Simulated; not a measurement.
# Tb4Ni4Mg6, PBE: a self-consistent calculation at fixed positions

Program: an electronic-structure code (development build), plane waves with its own PAW datasets. The cell is disordered. It was generated, and needn't be a real material.

## Input

Lengths are in Å, energies in eV and positions fractional. Keys for the starting density, mixing and convergence are left out.

```yaml
crystal:
  lattice:
    - [7.197969, 1.015375, 1.05277]
    - [0.212259, 7.481848, 0.669544]
    - [0.833934, 1.180178, 6.566914]
  atoms:
    - { symbol: Tb, position: [0.776949, 0.646987, 0.650041] }
    - { symbol: Tb, position: [0.080187, 0.34199, 0.90047] }
    - { symbol: Tb, position: [0.912679, 0.93529, 0.946871] }
    - { symbol: Tb, position: [0.357358, 0.911324, 0.639787] }
    - { symbol: Ni, position: [0.252564, 0.880123, 0.124719] }
    - { symbol: Ni, position: [0.52572, 0.047093, 0.18363] }
    - { symbol: Ni, position: [0.002915, 0.570325, 0.22827] }
    - { symbol: Ni, position: [0.874543, 0.261235, 0.592981] }
    - { symbol: Mg, position: [0.588832, 0.694458, 0.161183] }
    - { symbol: Mg, position: [0.792823, 0.046145, 0.381393] }
    - { symbol: Mg, position: [0.204202, 0.242832, 0.318735] }
    - { symbol: Mg, position: [0.367619, 0.547423, 0.98926] }
    - { symbol: Mg, position: [0.517683, 0.345673, 0.382275] }
    - { symbol: Mg, position: [0.515251, 0.247618, 0.80411] }
kpoints:
  mp_grid: { grid: [3, 3, 3], shift: [0.0, 0.0, 0.0] }
magnetization:
  spin_polarized: false
scf:
  occupations: { method: fermi_dirac }
  lower_state_search: "off"
hamiltonian:
  pseudopotentials: { kind: paw }
  xc: pbe
basis:
  ecutwfc: 420
```

## Result

- Free energy: -74653.5479 eV per cell, -5332.3963 eV per atom (its zero depends on the PAW datasets)
- Energy extrapolated to zero smearing: -74651.7603 eV per cell
- Valence electrons: 208
- k-points at the start of the run: 14
- Spin: not polarised

Electrons near each atom are the smooth valence density's integral over a sphere (radii in Å: Tb 1.40, Ni 1.38, Mg 1.40). The spheres may overlap, only waves up to 11 Å⁻¹ are summed, and the values aren't ionic charges.

| Atom | Electrons |
|---|---|
| Tb 1 | 16.85 |
| Tb 2 | 16.85 |
| Tb 3 | 16.88 |
| Tb 4 | 16.86 |
| Ni 5 | 17.21 |
| Ni 6 | 17.47 |
| Ni 7 | 17.26 |
| Ni 8 | 17.39 |
| Mg 9 | 9.04 |
| Mg 10 | 8.99 |
| Mg 11 | 9.10 |
| Mg 12 | 9.09 |
| Mg 13 | 8.96 |
| Mg 14 | 9.03 |

Long-wave Fourier components of the smooth valence density, as its integral over the cell times exp(-iG·r), in electrons:

| h k l | d, Å | Re | Im |
|---|---|---|---|
| 0 1 0 | 7.201 | 14.9 | -5.27 |
| 1 0 0 | 6.995 | 6.35 | 1.62 |
| 0 0 1 | 6.275 | 15.5 | -12.3 |
| 1 0 1 | 5.394 | -9.40 | -15.2 |
| 0 1 1 | 5.375 | 14.3 | 10.9 |
| 1 1 0 | 5.321 | -19.8 | -11.7 |
| 1 1 1 | 5.051 | 21.1 | 31.0 |
| 1 -1 0 | 4.761 | -22.6 | -1.04 |
| 0 1 -1 | 4.274 | -4.40 | 24.2 |
| 1 0 -1 | 4.178 | 18.2 | -36.4 |
| 1 -1 1 | 3.832 | 4.52 | 24.4 |
| 1 -1 -1 | 3.756 | 14.0 | -5.28 |
| 0 2 0 | 3.600 | 2.77 | 10.7 |
| 2 0 0 | 3.498 | 16.0 | 24.7 |

This state isn't known to be the ground state.
